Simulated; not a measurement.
# LiSe, a composed functional: a self-consistent calculation at fixed positions

Program: an electronic-structure code (development build), plane waves with its own PAW datasets. The cell is a known structure type with other elements put in, at an estimated volume. It was generated, and needn't be a real material.

## Input

Lengths are in Å, energies in eV and positions fractional. Keys for the starting density, mixing and convergence are left out.

```yaml
crystal:
  lattice:
    - [0.0, 2.626403, 2.626403]
    - [2.626403, 0.0, 2.626403]
    - [2.626403, 2.626403, 0.0]
  atoms:
    - { symbol: Li, position: [0.0, 0.0, 0.0] }
    - { symbol: Se, position: [0.5, 0.5, 0.5] }
kpoints:
  mp_grid: { grid: [4, 4, 4], shift: [0, 0, 0] }
magnetization:
  spin_polarized: false
scf:
  occupations: { method: fermi_dirac, width: 0.0233 }
hamiltonian:
  pseudopotentials: { kind: paw }
  xc: { exchange: pbe, correlation: pbe, exx: { coeff: 0.226 } }
basis:
  ecutwfc: 420
```

## Result

The hybrid ran on the mesh above. Its free energy and density were then corrected to a 6×6×6 mesh, by adding the change that a PBE run showed between the two meshes.

- Free energy: -5676.0910 eV per cell, -2838.0455 eV per atom (its zero depends on the PAW datasets)
- Valence electrons: 19
- k-points at the start of the run: 8
- Spin: not polarised

Electrons near each atom are the smooth valence density's integral over a sphere (radii in Å: Li 1.40, Se 1.40). The spheres may overlap, only waves up to 11 Å⁻¹ are summed, and the values aren't ionic charges.

| Atom | Electrons |
|---|---|
| Li 1 | 2.88 |
| Se 2 | 14.89 |

Long-wave Fourier components of the smooth valence density, as its integral over the cell times exp(-iG·r), in electrons:

| h k l | d, Å | Re | Im |
|---|---|---|---|
| 0 0 1 | 3.033 | -9.06 | 0.00 |
| 0 1 0 | 3.033 | -9.06 | 0.00 |
| 1 0 0 | 3.033 | -9.06 | 0.00 |
| 1 1 1 | 3.033 | -9.06 | 0.00 |
| 0 1 1 | 2.626 | 11.5 | 0.00 |
| 1 0 1 | 2.626 | 11.5 | 0.00 |
| 1 1 0 | 2.626 | 11.5 | 0.00 |
| 0 1 -1 | 1.857 | 8.62 | 0.00 |
| 1 0 -1 | 1.857 | 8.62 | 0.00 |
| 1 1 2 | 1.857 | 8.62 | 0.00 |
| 1 2 1 | 1.857 | 8.62 | 0.00 |
| 1 -1 0 | 1.857 | 8.62 | 0.00 |
| 2 1 1 | 1.857 | 8.62 | 0.00 |
| 0 1 2 | 1.584 | -4.73 | 0.00 |

This state isn't known to be the ground state.
